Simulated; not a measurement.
# Co5Gd, PBE +U: a self-consistent calculation at fixed positions

Program: an electronic-structure code (development build), plane waves with its own PAW datasets. The cell is a known structure type with other elements put in, at an estimated volume. It was generated, and needn't be a real material.

## Input

Lengths are in Å, energies in eV and positions fractional. Keys for the starting density, mixing and convergence are left out.

```yaml
crystal:
  lattice:
    - [4.92282746, 0.0, 0.0]
    - [-2.46141323, 4.26329496, 0.0]
    - [0.0, 0.0, 4.12832621]
  atoms:
    - { symbol: Co, position: [0.3333, 0.6667, 0.0], spin: 3, spin_axis: [-0.45085, 0.81425, -0.3657] }
    - { symbol: Co, position: [0.6666, 0.3333, 0.0], spin: 3, spin_axis: [0.03155, -0.91549, 0.40111] }
    - { symbol: Co, position: [0.5, 0.0, 0.5], spin: 3, spin_axis: [-0.27565, 0.43722, 0.85607] }
    - { symbol: Co, position: [0.5, 0.5, 0.5], spin: 3, spin_axis: [-0.25293, 0.64047, 0.72514] }
    - { symbol: Co, position: [0.0, 0.5, 0.5], spin: 3, spin_axis: [0.47019, -0.67167, 0.57252] }
    - { symbol: Gd, position: [0.0, 0.0, 0.0], spin: 7, spin_axis: [-0.83976, 0.50518, 0.19898] }
kpoints:
  mp_grid: { grid: [4, 4, 4], shift: [0.0, 0.0, 0.5] }
magnetization:
  noncollinear: true
  spin_orbit: false
scf:
  occupations: { method: fermi_dirac, width: 0.0378 }
hamiltonian:
  pseudopotentials: { kind: paw }
  xc: pbe
  hubbard:
    projectors: all-electron-ortho-atomic
    sites:
      - { species: Co, l: d, u_eff: 4.39 }
      - { species: Gd, l: f, u_eff: 4.0 }
basis:
  ecutwfc: 420
```

## Result

- Free energy: -34951.2585 eV per cell, -5825.2097 eV per atom (its zero depends on the PAW datasets)
- Energy extrapolated to zero smearing: -34951.2535 eV per cell
- Valence electrons: 103
- k-points at the start of the run: 64
- Spin: spinor wavefunctions
- Total spin moment of the cell: about (0.8, -0.2, 0.7) μB

Electrons near each atom are the smooth valence density's integral over a sphere (radii in Å: Co 1.39, Gd 1.40). The spheres may overlap, only waves up to 11 Å⁻¹ are summed, and the values aren't ionic charges. The spin moments are the program's own, under a smooth weight round each atom that overlaps its neighbours', so an atom can show some of a neighbour's spin and they needn't add up to the total.

| Atom | Electrons | Spin moment (x, y, z), μB |
|---|---|---|
| Co 1 | 16.82 | 1.23, -0.39, 1.09 |
| Co 2 | 16.82 | 1.23, -0.39, 1.09 |
| Co 3 | 16.84 | 1.29, -0.41, 1.14 |
| Co 4 | 16.84 | 1.31, -0.41, 1.15 |
| Co 5 | 16.86 | 1.28, -0.40, 1.12 |
| Gd 6 | 15.78 | -5.09, 1.60, -4.48 |

Eigenvalues of the Hubbard occupation matrices (spin and orbital together):

- Co 1 3d: 0.11 0.14 0.88 0.91 0.92 0.96 0.96 0.96 0.97 0.97
- Co 2 3d: 0.11 0.14 0.88 0.91 0.92 0.96 0.96 0.96 0.97 0.97
- Co 3 3d: 0.07 0.12 0.90 0.90 0.93 0.96 0.96 0.96 0.98 0.98
- Co 4 3d: 0.09 0.13 0.90 0.90 0.91 0.96 0.96 0.97 0.98 0.98
- Co 5 3d: 0.10 0.13 0.89 0.91 0.91 0.96 0.96 0.96 0.97 0.98
- Gd 6 4f: 0.00 0.00 0.00 0.00 0.00 0.01 0.01 1.00 1.00 1.00 1.00 1.00 1.00 1.00

Long-wave Fourier components of the smooth valence density, as its integral over the cell times exp(-iG·r), in electrons:

| h k l | d, Å | Re | Im |
|---|---|---|---|
| 0 1 0 | 4.263 | -15.7 | 0.00 |
| 1 0 0 | 4.263 | -15.7 | 0.00 |
| 1 -1 0 | 4.263 | -15.7 | 0.00 |
| 0 0 1 | 4.128 | -1.26 | 0.00 |
| 0 1 1 | 2.966 | 10.3 | 0.00 |
| 0 1 -1 | 2.966 | 10.3 | 0.00 |
| 1 0 1 | 2.966 | 10.3 | 0.00 |
| 1 0 -1 | 2.966 | 10.3 | 0.00 |
| 1 -1 1 | 2.966 | 10.3 | 0.00 |
| 1 -1 -1 | 2.966 | 10.3 | 0.00 |
| 1 1 0 | 2.461 | 19.7 | 0.01 |
| 1 -2 0 | 2.461 | 19.7 | 0.01 |
| 2 -1 0 | 2.461 | 19.7 | 0.01 |
| 0 2 0 | 2.132 | 27.3 | 0.00 |

This state isn't known to be the ground state.
